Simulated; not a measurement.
# MoBi6K2, PBE: a self-consistent calculation at fixed positions

Program: an electronic-structure code (development build), plane waves with its own PAW datasets. The cell is a known structure type with other elements put in, at an estimated volume. It was generated, and needn't be a real material.

## Input

Lengths are in Å, energies in eV and positions fractional. Keys for the starting density, mixing and convergence are left out.

```yaml
crystal:
  lattice:
    - [0.0, 5.087122, 5.087122]
    - [5.087122, 0.0, 5.087122]
    - [5.087122, 5.087122, 0.0]
  atoms:
    - { symbol: Mo, position: [0.0, 0.0, 0.0] }
    - { symbol: Bi, position: [0.765, 0.235, 0.235] }
    - { symbol: Bi, position: [0.235, 0.765, 0.235] }
    - { symbol: Bi, position: [0.235, 0.765, 0.765] }
    - { symbol: Bi, position: [0.765, 0.235, 0.765] }
    - { symbol: Bi, position: [0.235, 0.235, 0.765] }
    - { symbol: Bi, position: [0.765, 0.765, 0.235] }
    - { symbol: K, position: [0.25, 0.25, 0.25] }
    - { symbol: K, position: [0.75, 0.75, 0.75] }
kpoints:
  mp_grid: { grid: [3, 3, 3], shift: [0.0, 0.0, 0.0] }
magnetization:
  spin_polarized: false
scf:
  occupations: { method: fermi_dirac, width: 0.0205 }
  lower_state_search: "off"
hamiltonian:
  pseudopotentials: { kind: paw }
  xc: pbe
basis:
  ecutwfc: 420
```

## Result

- Free energy: -82403.6442 eV per cell, -9155.9605 eV per atom (its zero depends on the PAW datasets)
- Energy extrapolated to zero smearing: -82403.6424 eV per cell
- Valence electrons: 122
- k-points at the start of the run: 4
- Spin: not polarised

Electrons near each atom are the smooth valence density's integral over a sphere (radii in Å: Mo 1.40, Bi 1.40, K 1.40). The spheres may overlap, only waves up to 11 Å⁻¹ are summed, and the values aren't ionic charges.

| Atom | Electrons |
|---|---|
| Mo 1 | 14.14 |
| Bi 2 | 13.02 |
| Bi 3 | 13.02 |
| Bi 4 | 13.02 |
| Bi 5 | 13.02 |
| Bi 6 | 13.02 |
| Bi 7 | 13.02 |
| K 8 | 7.90 |
| K 9 | 7.90 |

Long-wave Fourier components of the smooth valence density, as its integral over the cell times exp(-iG·r), in electrons:

| h k l | d, Å | Re | Im |
|---|---|---|---|
| 0 0 1 | 5.874 | 18.8 | 0.00 |
| 0 1 0 | 5.874 | 18.8 | 0.00 |
| 1 0 0 | 5.874 | 18.8 | 0.00 |
| 1 1 1 | 5.874 | 18.8 | 0.00 |
| 0 1 1 | 5.087 | 21.1 | 0.00 |
| 1 0 1 | 5.087 | 21.1 | 0.00 |
| 1 1 0 | 5.087 | 21.1 | 0.00 |
| 0 1 -1 | 3.597 | 2.83 | 0.00 |
| 1 0 -1 | 3.597 | 2.83 | 0.00 |
| 1 1 2 | 3.597 | 2.83 | 0.00 |
| 1 2 1 | 3.597 | 2.83 | 0.00 |
| 1 -1 0 | 3.597 | 2.83 | 0.00 |
| 2 1 1 | 3.597 | 2.83 | 0.00 |
| 0 1 2 | 3.068 | 6.64 | 0.00 |

This state isn't known to be the ground state.
